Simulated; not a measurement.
# PdFe3N, a composed functional: a self-consistent calculation at fixed positions

Program: an electronic-structure code (development build), plane waves with its own PAW datasets. The cell is a known structure type with other elements put in, at an estimated volume. It was generated, and needn't be a real material.

## Input

Lengths are in Å, energies in eV and positions fractional. Keys for the starting density, mixing and convergence are left out.

```yaml
crystal:
  lattice:
    - [3.87970571, 0.0, 0.0]
    - [0.0, 3.87970571, 0.0]
    - [0.0, 0.0, 3.87970571]
  atoms:
    - { symbol: Pd, position: [0.0, 0.0, 0.0] }
    - { symbol: Fe, position: [0.0, 0.5, 0.5] }
    - { symbol: Fe, position: [0.5, 0.0, 0.5] }
    - { symbol: Fe, position: [0.5, 0.5, 0.0] }
    - { symbol: "N", position: [0.5, 0.5, 0.5] }
kpoints:
  mp_grid: { grid: [5, 5, 5], shift: [0.0, 0.0, 0.0] }
magnetization:
  spin_polarized: false
scf:
  occupations: { method: cold, width: 0.1954 }
  lower_state_search: "off"
hamiltonian:
  pseudopotentials: { kind: paw }
  xc:
    exchange: { pbe: { weight: 1.0, kappa: 0.933, mu: 0.1163 } }
    correlation: pbe
basis:
  ecutwfc: 420
```

## Result

- Free energy: -20594.6862 eV per cell, -4118.9372 eV per atom (its zero depends on the PAW datasets)
- Energy extrapolated to zero smearing: -20594.6821 eV per cell
- Valence electrons: 71
- k-points at the start of the run: 10
- Spin: not polarised

Electrons near each atom are the smooth valence density's integral over a sphere (radii in Å: Pd 1.40, Fe 1.40, N 1.02). The spheres may overlap, only waves up to 11 Å⁻¹ are summed, and the values aren't ionic charges.

| Atom | Electrons |
|---|---|
| Pd 1 | 17.29 |
| Fe 2 | 16.07 |
| Fe 3 | 16.07 |
| Fe 4 | 16.07 |
| N 5 | 5.08 |

Long-wave Fourier components of the smooth valence density, as its integral over the cell times exp(-iG·r), in electrons:

| h k l | d, Å | Re | Im |
|---|---|---|---|
| 0 0 1 | 3.880 | -2.99 | 0.00 |
| 0 1 0 | 3.880 | -2.99 | 0.00 |
| 1 0 0 | 3.880 | -2.99 | 0.00 |
| 0 1 1 | 2.743 | 2.95 | 0.00 |
| 0 1 -1 | 2.743 | 2.95 | 0.00 |
| 1 0 1 | 2.743 | 2.95 | 0.00 |
| 1 0 -1 | 2.743 | 2.95 | 0.00 |
| 1 1 0 | 2.743 | 2.95 | 0.00 |
| 1 -1 0 | 2.743 | 2.95 | 0.00 |
| 1 1 1 | 2.240 | 33.9 | 0.00 |
| 1 1 -1 | 2.240 | 33.9 | 0.00 |
| 1 -1 1 | 2.240 | 33.9 | 0.00 |
| 1 -1 -1 | 2.240 | 33.9 | 0.00 |
| 0 0 2 | 1.940 | 33.3 | 0.00 |

This state isn't known to be the ground state.
